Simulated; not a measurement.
# Sr2C2O6, PBEsol: a self-consistent calculation at fixed positions

Program: an electronic-structure code (development build), plane waves with its own PAW datasets. The cell is a known structure type with other elements put in, at an estimated volume, with no exact symmetry. It was generated, and needn't be a real material.

## Input

Lengths are in Å, energies in eV and positions fractional. Keys for the starting density, mixing and convergence are left out.

```yaml
crystal:
  lattice:
    - [5.9639199, 0.00301165, 0.00737722]
    - [0.00250937, 4.84771112, 0.05064203]
    - [-1.20580272, 0.03870684, 3.88218287]
  atoms:
    - { symbol: Sr, position: [0.708902, 0.228511, 0.376909] }
    - { symbol: Sr, position: [0.339657, 0.74819, 0.710117] }
    - { symbol: C, position: [0.171369, 0.240073, 0.064249] }
    - { symbol: C, position: [0.8241, 0.738451, 0.922825] }
    - { symbol: O, position: [0.107688, 0.271136, 0.670481] }
    - { symbol: O, position: [0.901992, 0.72904, 0.312074] }
    - { symbol: O, position: [0.340255, 0.476144, 0.16583] }
    - { symbol: O, position: [0.689316, 0.988125, 0.830012] }
    - { symbol: O, position: [0.683008, 0.504914, 0.801994] }
    - { symbol: O, position: [0.295937, 0.032203, 0.155569] }
kpoints:
  mp_grid: { grid: [3, 4, 5], shift: [0.0, 0.5, 0.0] }
magnetization:
  spin_polarized: false
scf:
  occupations: { method: methfessel_paxton, width: 0.0602 }
  lower_state_search: "off"
hamiltonian:
  pseudopotentials: { kind: paw }
  xc: pbesol
basis:
  ecutwfc: 420
```

## Result

- Free energy: -10841.6001 eV per cell, -1084.1600 eV per atom (its zero depends on the PAW datasets)
- Energy extrapolated to zero smearing: -10841.6001 eV per cell
- Valence electrons: 64
- k-points at the start of the run: 30
- Spin: not polarised

Electrons near each atom are the smooth valence density's integral over a sphere (radii in Å: Sr 1.40, C 1.06, O 0.95). The spheres may overlap, only waves up to 11 Å⁻¹ are summed, and the values aren't ionic charges.

| Atom | Electrons |
|---|---|
| Sr 1 | 8.37 |
| Sr 2 | 8.33 |
| C 3 | 4.87 |
| C 4 | 4.43 |
| O 5 | 5.65 |
| O 6 | 5.63 |
| O 7 | 5.74 |
| O 8 | 5.83 |
| O 9 | 5.81 |
| O 10 | 6.03 |

Long-wave Fourier components of the smooth valence density, as the integral over the cell of the density times exp(-iG·r), in electrons:

| h k l | d, Å | Re | Im |
|---|---|---|---|
| 1 0 0 | 5.698 | -3.12 | 0.90 |
| 0 1 0 | 4.847 | -0.74 | -1.29 |
| 0 0 1 | 3.883 | 3.70 | 2.22 |
| 1 0 -1 | 3.768 | 0.40 | -1.26 |
| 1 1 0 | 3.705 | -1.43 | -0.89 |
| 1 -1 0 | 3.679 | 1.95 | 1.22 |
| 0 1 1 | 3.061 | -2.44 | 1.26 |
| 0 1 -1 | 3.001 | 4.23 | 2.60 |
| 1 -1 -1 | 2.997 | 16.7 | 1.21 |
| 1 1 -1 | 2.953 | -14.4 | -0.84 |
| 2 0 0 | 2.849 | -17.1 | 1.66 |
| 1 0 1 | 2.842 | -7.16 | -4.56 |
| 2 0 -1 | 2.711 | -16.6 | 2.32 |
| 1 1 1 | 2.471 | 4.07 | 0.35 |

This state isn't known to be the ground state.
